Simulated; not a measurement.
# AuTb2Si3Al6, PBE: a self-consistent calculation at fixed positions

Program: an electronic-structure code (development build), plane waves with its own PAW datasets. The cell is a crystal's, with a point defect. It was generated, and needn't be a real material.

## Input

Lengths are in Å, energies in eV and positions fractional. Keys for the starting density, mixing and convergence are left out.

```yaml
crystal:
  lattice:
    - [2.147393, 3.728413, -0.02367]
    - [-2.143758, 3.726315, -0.140766]
    - [0.469504, -2.866546, 16.821034]
  atoms:
    - { symbol: Au, position: [0.02955, 0.969977, 0.014381] }
    - { symbol: Tb, position: [0.438475, 0.452914, 0.3039] }
    - { symbol: Tb, position: [0.585963, 0.476244, 0.690283] }
    - { symbol: Si, position: [0.143916, 0.124458, 0.405464] }
    - { symbol: Si, position: [0.820623, 0.8716, 0.596367] }
    - { symbol: Al, position: [0.695457, 0.691389, 0.062983] }
    - { symbol: Al, position: [0.363454, 0.336638, 0.961557] }
    - { symbol: Al, position: [0.820798, 0.799413, 0.429149] }
    - { symbol: Al, position: [0.178318, 0.169046, 0.538356] }
    - { symbol: Si, position: [0.732185, 0.733341, 0.202172] }
    - { symbol: Al, position: [0.08736, 0.016529, 0.155782] }
    - { symbol: Al, position: [0.938033, 0.980098, 0.841696] }
kpoints:
  mp_grid: { grid: [5, 5, 1], shift: [0.0, 0.0, 0.5] }
magnetization:
  spin_polarized: false
scf:
  occupations: { method: fermi_dirac }
  lower_state_search: "off"
hamiltonian:
  pseudopotentials: { kind: paw }
  xc: pbe
basis:
  ecutwfc: 420
```

## Result

- Free energy: -38160.9164 eV per cell, -3180.0764 eV per atom (its zero depends on the PAW datasets)
- Energy extrapolated to zero smearing: -38160.0297 eV per cell
- Valence electrons: 87
- k-points at the start of the run: 13
- Spin: not polarised

Electrons near each atom are the smooth valence density's integral over a sphere (radii in Å: Au 1.40, Tb 1.40, Si 1.40, Al 1.40). The spheres may overlap, only waves up to 11 Å⁻¹ are summed, and the values aren't ionic charges.

| Atom | Electrons |
|---|---|
| Au 1 | 18.22 |
| Tb 2 | 16.91 |
| Tb 3 | 16.86 |
| Si 4 | 3.64 |
| Si 5 | 3.41 |
| Al 6 | 2.33 |
| Al 7 | 2.08 |
| Al 8 | 2.13 |
| Al 9 | 2.20 |
| Si 10 | 3.50 |
| Al 11 | 2.26 |
| Al 12 | 1.68 |

Long-wave Fourier components of the smooth valence density, as its integral over the cell times exp(-iG·r), in electrons:

| h k l | d, Å | Re | Im |
|---|---|---|---|
| 0 0 1 | 16.735 | 3.57 | -6.52 |
| 0 0 2 | 8.367 | -3.69 | -5.98 |
| 0 0 3 | 5.578 | 39.4 | -2.21 |
| 0 0 4 | 4.184 | 14.7 | -2.98 |
| 1 1 -1 | 3.727 | -2.48 | -2.88 |
| 1 0 0 | 3.716 | -7.15 | 1.42 |
| 0 1 -1 | 3.708 | 20.1 | 6.44 |
| 0 1 0 | 3.681 | -8.35 | -1.32 |
| 1 0 -1 | 3.666 | 30.2 | -2.64 |
| 1 1 0 | 3.660 | 33.0 | 2.93 |
| 1 1 -2 | 3.615 | 3.48 | 0.37 |
| 1 0 1 | 3.591 | 8.17 | -3.06 |
| 0 1 -2 | 3.563 | 27.8 | 6.51 |
| 0 1 1 | 3.492 | 18.9 | 3.81 |

This state isn't known to be the ground state.
